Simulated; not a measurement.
# K2NaF6Mo, r2SCAN: a self-consistent calculation at fixed positions

Program: an electronic-structure code (development build), plane waves with its own PAW datasets. The cell is a slab in vacuum. It was generated, and needn't be a real material.

## Input

Lengths are in Å, energies in eV and positions fractional. Keys for the starting density, mixing and convergence are left out.

```yaml
crystal:
  lattice:
    - [5.949887, 0.0, 0.0]
    - [-0.003012, -5.948112, 0.0]
    - [0.0, 0.0, 11.686831]
  atoms:
    - { symbol: K, position: [0.881309, 0.615806, 0.260956] }
    - { symbol: K, position: [0.368258, 0.122965, 0.263641] }
    - { symbol: Na, position: [0.39153, 0.620967, 0.084104] }
    - { symbol: F, position: [0.874262, 0.132593, 0.246337] }
    - { symbol: F, position: [0.636991, 0.366969, 0.082465] }
    - { symbol: F, position: [0.368465, 0.617491, 0.281816] }
    - { symbol: F, position: [0.133818, 0.888033, 0.089177] }
    - { symbol: F, position: [0.124812, 0.344719, 0.081452] }
    - { symbol: F, position: [0.644955, 0.874332, 0.08092] }
    - { symbol: Mo, position: [0.884823, 0.120627, 0.092889] }
kpoints:
  mp_grid: { grid: [3, 3, 1], shift: [0.0, 0.0, 0.0] }
magnetization:
  spin_polarized: false
scf:
  occupations: { method: fermi_dirac, width: 0.0112 }
  lower_state_search: "off"
hamiltonian:
  pseudopotentials: { kind: paw }
  xc: r2scan
basis:
  ecutwfc: 500
```

## Result

- Free energy: -14406.0561 eV per cell, -1440.6056 eV per atom (its zero depends on the PAW datasets)
- Energy extrapolated to zero smearing: -14406.0414 eV per cell
- Valence electrons: 83
- k-points at the start of the run: 5
- Spin: not polarised

Electrons near each atom are the smooth valence density's integral over a sphere (radii in Å: K 1.40, Na 1.40, F 0.96, Mo 1.40). The spheres may overlap, only waves up to 11 Å⁻¹ are summed, and the values aren't ionic charges.

| Atom | Electrons |
|---|---|
| K 1 | 7.79 |
| K 2 | 7.79 |
| Na 3 | 8.53 |
| F 4 | 6.84 |
| F 5 | 6.74 |
| F 6 | 6.68 |
| F 7 | 6.75 |
| F 8 | 6.76 |
| F 9 | 6.74 |
| Mo 10 | 13.18 |

Long-wave Fourier components of the smooth valence density, as the integral over the cell of the density times exp(-iG·r), in electrons:

| h k l | d, Å | Re | Im |
|---|---|---|---|
| 0 0 1 | 11.687 | 40.3 | -56.4 |
| 1 0 0 | 5.950 | 3.51 | 2.46 |
| 0 1 0 | 5.948 | 3.24 | -4.32 |
| 0 0 2 | 5.843 | -5.75 | -36.3 |
| 1 0 1 | 5.302 | 4.24 | 1.23 |
| 1 0 -1 | 5.302 | 2.20 | 6.31 |
| 0 1 1 | 5.301 | 1.46 | -5.66 |
| 0 1 -1 | 5.301 | 6.67 | -2.14 |
| 1 -1 0 | 4.208 | 2.47 | 17.0 |
| 1 1 0 | 4.205 | 17.4 | -2.56 |
| 1 0 2 | 4.169 | 3.75 | -3.32 |
| 1 0 -2 | 4.169 | -5.27 | 5.75 |
| 0 1 2 | 4.168 | -3.53 | -5.53 |
| 0 1 -2 | 4.168 | 5.42 | 5.02 |

This state isn't known to be the ground state.
